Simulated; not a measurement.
# PtMn3NPbTiO3, r2SCAN: a self-consistent calculation at fixed positions

Program: an electronic-structure code (development build), plane waves with its own PAW datasets. The cell is a stack of two films. It was generated, and needn't be a real material.

## Input

Lengths are in Å, energies in eV and positions fractional. Keys for the starting density, mixing and convergence are left out.

```yaml
crystal:
  lattice:
    - [3.999274, -0.050586, -0.008809]
    - [0.051006, -4.108795, -0.060175]
    - [-0.018163, 0.123055, 8.117461]
  atoms:
    - { symbol: Pt, position: [0.705267, 0.902661, 0.114645], spin: 0.0 }
    - { symbol: Mn, position: [0.193772, 0.410543, 0.132802], spin: 4.5 }
    - { symbol: Mn, position: [0.182674, 0.944589, 0.366301], spin: 4.5 }
    - { symbol: Mn, position: [0.666531, 0.448528, 0.382328], spin: 4.5 }
    - { symbol: "N", position: [0.208355, 0.451449, 0.366895], spin: 0.0 }
    - { symbol: Pb, position: [0.835784, 0.012515, 0.629186], spin: 0.0 }
    - { symbol: Ti, position: [0.321435, 0.482089, 0.860202], spin: 1.0 }
    - { symbol: O, position: [0.340974, 0.958638, 0.86867], spin: 0.0 }
    - { symbol: O, position: [0.804981, 0.430144, 0.863995], spin: 0.0 }
    - { symbol: O, position: [0.297928, 0.458919, 0.630878], spin: 0.0 }
kpoints:
  mp_grid: { grid: [5, 5, 3], shift: [0.5, 0.0, 0.5] }
magnetization:
  spin_polarized: true
scf:
  occupations: { method: fermi_dirac, width: 0.0541 }
hamiltonian:
  pseudopotentials: { kind: paw }
  xc: r2scan
basis:
  ecutwfc: 500
```

## Result

- Free energy: -40764.6817 eV per cell, -4076.4682 eV per atom (its zero depends on the PAW datasets)
- Energy extrapolated to zero smearing: -40764.6640 eV per cell
- Valence electrons: 112
- k-points at the start of the run: 38
- Spin: collinear
- Total spin moment of the cell: about 4.6 μB

Electrons near each atom are the smooth valence density's integral over a sphere (radii in Å: Pt 1.40, Mn 1.40, N 1.02, Pb 1.40, Ti 1.40, O 0.95). The spheres may overlap, only waves up to 11 Å⁻¹ are summed, and the values aren't ionic charges. The spin moments are the program's own, from other spheres that don't overlap.

| Atom | Electrons | Spin moment, μB |
|---|---|---|
| Pt 1 | 16.86 | 0.20 |
| Mn 2 | 14.55 | 3.26 |
| Mn 3 | 14.51 | 3.41 |
| Mn 4 | 14.63 | -3.12 |
| N 5 | 5.09 | 0.02 |
| Pb 6 | 11.94 | 0.03 |
| Ti 7 | 11.76 | 0.03 |
| O 8 | 5.64 | 0.06 |
| O 9 | 5.67 | 0.04 |
| O 10 | 5.64 | 0.03 |

Long-wave Fourier components of the smooth valence density, as its integral over the cell times exp(-iG·r), in electrons:

| h k l | d, Å | Re | Im |
|---|---|---|---|
| 0 0 1 | 8.115 | 1.19 | -14.6 |
| 0 1 0 | 4.106 | -6.85 | -3.42 |
| 0 0 2 | 4.057 | -3.89 | 6.70 |
| 1 0 0 | 3.998 | -1.09 | -6.80 |
| 0 1 -1 | 3.709 | -5.90 | 3.51 |
| 0 1 1 | 3.621 | -0.41 | 1.48 |
| 1 0 -1 | 3.592 | -4.11 | -0.12 |
| 1 0 1 | 3.581 | -5.11 | -4.57 |
| 0 1 -2 | 2.930 | 0.51 | 14.0 |
| 1 1 0 | 2.901 | 2.47 | 10.0 |
| 1 0 -2 | 2.853 | -12.9 | 12.0 |
| 0 1 2 | 2.844 | 2.96 | -11.3 |
| 1 0 2 | 2.842 | 10.5 | -1.65 |
| 1 -1 0 | 2.830 | 11.2 | 12.9 |

This state isn't known to be the ground state.
